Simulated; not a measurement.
# Li3SrGe2Zr, PBE: a self-consistent calculation at fixed positions

Program: an electronic-structure code (development build), plane waves with its own PAW datasets. The cell is a crystal's, with a point defect. It was generated, and needn't be a real material.

## Input

Lengths are in Å, energies in eV and positions fractional. Keys for the starting density, mixing and convergence are left out.

```yaml
crystal:
  lattice:
    - [5.145735, -0.000443, 0.01712]
    - [-2.573251, 4.426044, -0.00782]
    - [-2.551018, 1.476592, 6.572112]
  atoms:
    - { symbol: Li, position: [0.800041, 0.224347, 0.361258] }
    - { symbol: Li, position: [0.224126, 0.778795, 0.639917] }
    - { symbol: Li, position: [0.934069, 0.107078, 0.77454] }
    - { symbol: Sr, position: [0.055358, 0.924002, 0.213857] }
    - { symbol: Ge, position: [0.6527, 0.358668, 0.910021] }
    - { symbol: Ge, position: [0.360605, 0.594391, 0.095363] }
    - { symbol: Zr, position: [0.526115, 0.491805, 0.508636] }
kpoints:
  mp_grid: { grid: [4, 4, 3], shift: [0.0, 0.5, 0.5] }
magnetization:
  spin_polarized: false
scf:
  occupations: { method: fermi_dirac }
  lower_state_search: "off"
hamiltonian:
  pseudopotentials: { kind: paw }
  xc: pbe
basis:
  ecutwfc: 420
```

## Result

- Free energy: -16931.1950 eV per cell, -2418.7421 eV per atom (its zero depends on the PAW datasets)
- Energy extrapolated to zero smearing: -16931.0985 eV per cell
- Valence electrons: 59
- k-points at the start of the run: 24
- Spin: not polarised

Electrons near each atom are the smooth valence density's integral over a sphere (radii in Å: Li 1.40, Sr 1.40, Ge 1.40, Zr 1.40). The spheres may overlap, only waves up to 11 Å⁻¹ are summed, and the values aren't ionic charges.

| Atom | Electrons |
|---|---|
| Li 1 | 2.70 |
| Li 2 | 2.62 |
| Li 3 | 2.57 |
| Sr 4 | 8.18 |
| Ge 5 | 12.74 |
| Ge 6 | 12.81 |
| Zr 7 | 9.99 |

Long-wave Fourier components of the smooth valence density, as its integral over the cell times exp(-iG·r), in electrons:

| h k l | d, Å | Re | Im |
|---|---|---|---|
| 0 0 1 | 6.580 | 10.1 | -5.20 |
| 1 0 0 | 4.345 | -12.9 | 0.55 |
| 1 -1 -1 | 4.335 | -13.1 | 6.22 |
| 0 1 0 | 4.318 | -16.7 | -1.37 |
| 1 -1 0 | 4.064 | 6.94 | -3.68 |
| 1 0 -1 | 4.046 | 6.78 | 2.81 |
| 0 1 1 | 4.039 | 4.16 | -3.89 |
| 1 0 1 | 3.314 | -11.8 | -3.71 |
| 1 -1 -2 | 3.295 | -12.4 | 5.23 |
| 0 1 -1 | 3.294 | -13.1 | 0.67 |
| 0 0 2 | 3.290 | 7.15 | -2.66 |
| 1 -1 1 | 2.961 | 2.63 | -3.25 |
| 0 1 2 | 2.947 | 0.26 | -1.19 |
| 1 0 -2 | 2.944 | 2.50 | 2.10 |

This state isn't known to be the ground state.
